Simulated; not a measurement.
# Pd2TmSi2, PBE: a self-consistent calculation at fixed positions

Program: an electronic-structure code (development build), plane waves with its own PAW datasets. The cell is a known structure type with other elements put in, at an estimated volume. It was generated, and needn't be a real material.

## Input

Lengths are in Å, energies in eV and positions fractional. Keys for the starting density, mixing and convergence are left out.

```yaml
crystal:
  lattice:
    - [0.0, 4.17175416, 0.0]
    - [4.17175416, 0.0, 0.0]
    - [2.08587759, 2.08587759, -5.02548523]
  atoms:
    - { symbol: Pd, position: [0.75, 0.25, 0.5] }
    - { symbol: Pd, position: [0.25, 0.75, 0.5] }
    - { symbol: Tm, position: [0.0, 0.0, 0.0] }
    - { symbol: Si, position: [0.375, 0.375, 0.25] }
    - { symbol: Si, position: [0.625, 0.625, 0.75] }
kpoints:
  mp_grid: { grid: [5, 5, 4], shift: [0.5, 0.5, 0.5] }
magnetization:
  spin_polarized: true
scf:
  occupations: { method: fermi_dirac, width: 0.0386 }
hamiltonian:
  pseudopotentials: { kind: paw }
  xc: pbe
basis:
  ecutwfc: 420
```

## Result

- Free energy: -28133.1159 eV per cell, -5626.6232 eV per atom (its zero depends on the PAW datasets)
- Energy extrapolated to zero smearing: -28133.0800 eV per cell
- Valence electrons: 67
- k-points at the start of the run: 50 (the crystal's symmetry wasn't imposed)
- Spin: collinear
- Total spin moment of the cell: about 1.4 μB

Electrons near each atom are the smooth valence density's integral over a sphere (radii in Å: Pd 1.40, Tm 1.40, Si 1.40). The spheres may overlap, only waves up to 11 Å⁻¹ are summed, and the values aren't ionic charges. The spin moments are the program's own, from other spheres that don't overlap.

| Atom | Electrons | Spin moment, μB |
|---|---|---|
| Pd 1 | 17.57 | 0.00 |
| Pd 2 | 17.57 | 0.00 |
| Tm 3 | 20.77 | 1.40 |
| Si 4 | 3.64 | 0.00 |
| Si 5 | 3.64 | 0.00 |

Long-wave Fourier components of the smooth valence density, as its integral over the cell times exp(-iG·r), in electrons:

| h k l | d, Å | Re | Im |
|---|---|---|---|
| 0 0 1 | 5.026 | -10.9 | 0.00 |
| 0 1 1 | 3.853 | 15.2 | 0.00 |
| 1 0 1 | 3.853 | 15.2 | 0.00 |
| 0 1 0 | 3.853 | 15.2 | 0.00 |
| 1 0 0 | 3.853 | 15.2 | 0.00 |
| 1 -1 0 | 2.950 | -5.42 | 0.00 |
| 1 1 1 | 2.950 | -5.42 | 0.00 |
| 0 1 2 | 2.612 | 15.3 | 0.00 |
| 1 0 2 | 2.612 | 15.3 | 0.00 |
| 0 1 -1 | 2.612 | 15.3 | 0.00 |
| 1 0 -1 | 2.612 | 15.3 | 0.00 |
| 1 1 2 | 2.544 | 34.2 | 0.00 |
| 1 -1 1 | 2.544 | 34.1 | 0.00 |
| 1 -1 -1 | 2.544 | 34.1 | 0.00 |

This state isn't known to be the ground state. An open f shell has many self-consistent states, and a run often ends in a higher one.
